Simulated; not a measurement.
# C2Mn2Sn2, r2SCAN: a self-consistent calculation at fixed positions

Program: an electronic-structure code (development build), plane waves with its own PAW datasets. The cell is a known structure type with other elements put in, at an estimated volume. It was generated, and needn't be a real material.

## Input

Lengths are in Å, energies in eV and positions fractional. Keys for the starting density, mixing and convergence are left out.

```yaml
crystal:
  lattice:
    - [3.976233, 0.0, 0.0]
    - [0.0, 3.976233, 0.0]
    - [0.0, 0.0, 6.571872]
  atoms:
    - { symbol: C, position: [0.0, 0.5, 0.165] }
    - { symbol: C, position: [0.5, 0.0, 0.835] }
    - { symbol: Mn, position: [0.0, 0.0, 0.0] }
    - { symbol: Mn, position: [0.5, 0.5, 0.0] }
    - { symbol: Sn, position: [0.0, 0.5, 0.742] }
    - { symbol: Sn, position: [0.5, 0.0, 0.258] }
kpoints:
  mp_grid: { grid: [5, 5, 3], shift: [0.0, 0.0, 0.5] }
magnetization:
  spin_polarized: false
scf:
  occupations: { method: fermi_dirac }
  lower_state_search: "off"
hamiltonian:
  pseudopotentials: { kind: paw }
  xc: r2scan
basis:
  ecutwfc: 500
```

## Result

- Free energy: -20380.1110 eV per cell, -3396.6852 eV per atom (its zero depends on the PAW datasets)
- Energy extrapolated to zero smearing: -20379.9946 eV per cell
- Valence electrons: 66
- k-points at the start of the run: 12
- Spin: not polarised

Electrons near each atom are the smooth valence density's integral over a sphere (radii in Å: C 1.06, Mn 1.40, Sn 1.40). The spheres may overlap, only waves up to 11 Å⁻¹ are summed, and the values aren't ionic charges.

| Atom | Electrons |
|---|---|
| C 1 | 3.39 |
| C 2 | 3.39 |
| Mn 3 | 14.91 |
| Mn 4 | 14.91 |
| Sn 5 | 12.28 |
| Sn 6 | 12.28 |

Long-wave Fourier components of the smooth valence density, as its integral over the cell times exp(-iG·r), in electrons:

| h k l | d, Å | Re | Im |
|---|---|---|---|
| 0 0 1 | 6.572 | 29.8 | 0.00 |
| 0 1 1 | 3.402 | 0.00 | -13.4 |
| 0 1 -1 | 3.402 | 0.00 | 13.4 |
| 1 0 1 | 3.402 | 0.00 | 13.4 |
| 1 0 -1 | 3.402 | 0.00 | -13.4 |
| 0 0 2 | 3.286 | 2.29 | 0.00 |
| 1 1 0 | 2.812 | 0.35 | 0.00 |
| 1 -1 0 | 2.812 | 0.35 | 0.00 |
| 1 1 1 | 2.585 | 17.7 | 0.00 |
| 1 1 -1 | 2.585 | 17.7 | 0.00 |
| 1 -1 1 | 2.585 | 17.7 | 0.00 |
| 1 -1 -1 | 2.585 | 17.7 | 0.00 |
| 0 1 2 | 2.533 | 0.00 | 4.51 |
| 0 1 -2 | 2.533 | 0.00 | -4.51 |

This state isn't known to be the ground state.
